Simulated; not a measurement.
# EuSi2Al2, a composed functional: a self-consistent calculation at fixed positions

Program: an electronic-structure code (development build), plane waves with its own PAW datasets. The cell is disordered. It was generated, and needn't be a real material.

## Input

Lengths are in Å, energies in eV and positions fractional. Keys for the starting density, mixing and convergence are left out.

```yaml
crystal:
  lattice:
    - [4.042152, -1.003536, 0.126747]
    - [2.568764, 5.162845, 0.715116]
    - [-0.421466, 0.010058, 4.896415]
  atoms:
    - { symbol: Eu, position: [0.255673, 0.643744, 0.858269] }
    - { symbol: Si, position: [0.46505, 0.321839, 0.400226] }
    - { symbol: Si, position: [0.757352, 0.675897, 0.347686] }
    - { symbol: Al, position: [0.587943, 0.058359, 0.005144] }
    - { symbol: Al, position: [0.022792, 0.192807, 0.68933] }
kpoints:
  mp_grid: { grid: [5, 3, 4], shift: [0.5, 0.5, 0.5] }
magnetization:
  spin_polarized: false
scf:
  occupations: { method: fermi_dirac }
  lower_state_search: "off"
hamiltonian:
  pseudopotentials: { kind: paw }
  xc: { exchange: { slater: 0.29, pbe: 0.71 }, correlation: pbesol }
basis:
  ecutwfc: 420
```

## Result

- Free energy: -11002.1102 eV per cell, -2200.4220 eV per atom (its zero depends on the PAW datasets)
- Energy extrapolated to zero smearing: -11001.6741 eV per cell
- Valence electrons: 31
- k-points at the start of the run: 30
- Spin: not polarised

Electrons near each atom are the smooth valence density's integral over a sphere (radii in Å: Eu 1.40, Si 1.40, Al 1.40). The spheres may overlap, only waves up to 11 Å⁻¹ are summed, and the values aren't ionic charges.

| Atom | Electrons |
|---|---|
| Eu 1 | 14.76 |
| Si 2 | 3.22 |
| Si 3 | 3.05 |
| Al 4 | 2.03 |
| Al 5 | 2.07 |

Long-wave Fourier components of the smooth valence density, as its integral over the cell times exp(-iG·r), in electrons:

| h k l | d, Å | Re | Im |
|---|---|---|---|
| 0 1 0 | 5.641 | -8.70 | 8.53 |
| 0 0 1 | 4.883 | 5.90 | 8.24 |
| 1 0 0 | 4.055 | -2.12 | -9.99 |
| 0 1 1 | 3.891 | -8.35 | 2.04 |
| 1 1 0 | 3.711 | 7.56 | 7.48 |
| 0 1 -1 | 3.521 | 3.02 | 9.69 |
| 1 0 -1 | 3.240 | -8.98 | -7.65 |
| 1 0 1 | 3.011 | 8.26 | -5.45 |
| 1 -1 0 | 2.990 | -5.93 | 5.34 |
| 1 1 -1 | 2.957 | 8.60 | -3.21 |
| 1 1 1 | 2.952 | 1.12 | 9.97 |
| 0 2 0 | 2.821 | -3.17 | -9.29 |
| 1 -1 -1 | 2.682 | 0.08 | 9.84 |
| 1 2 0 | 2.606 | -7.28 | 1.44 |

This state isn't known to be the ground state.
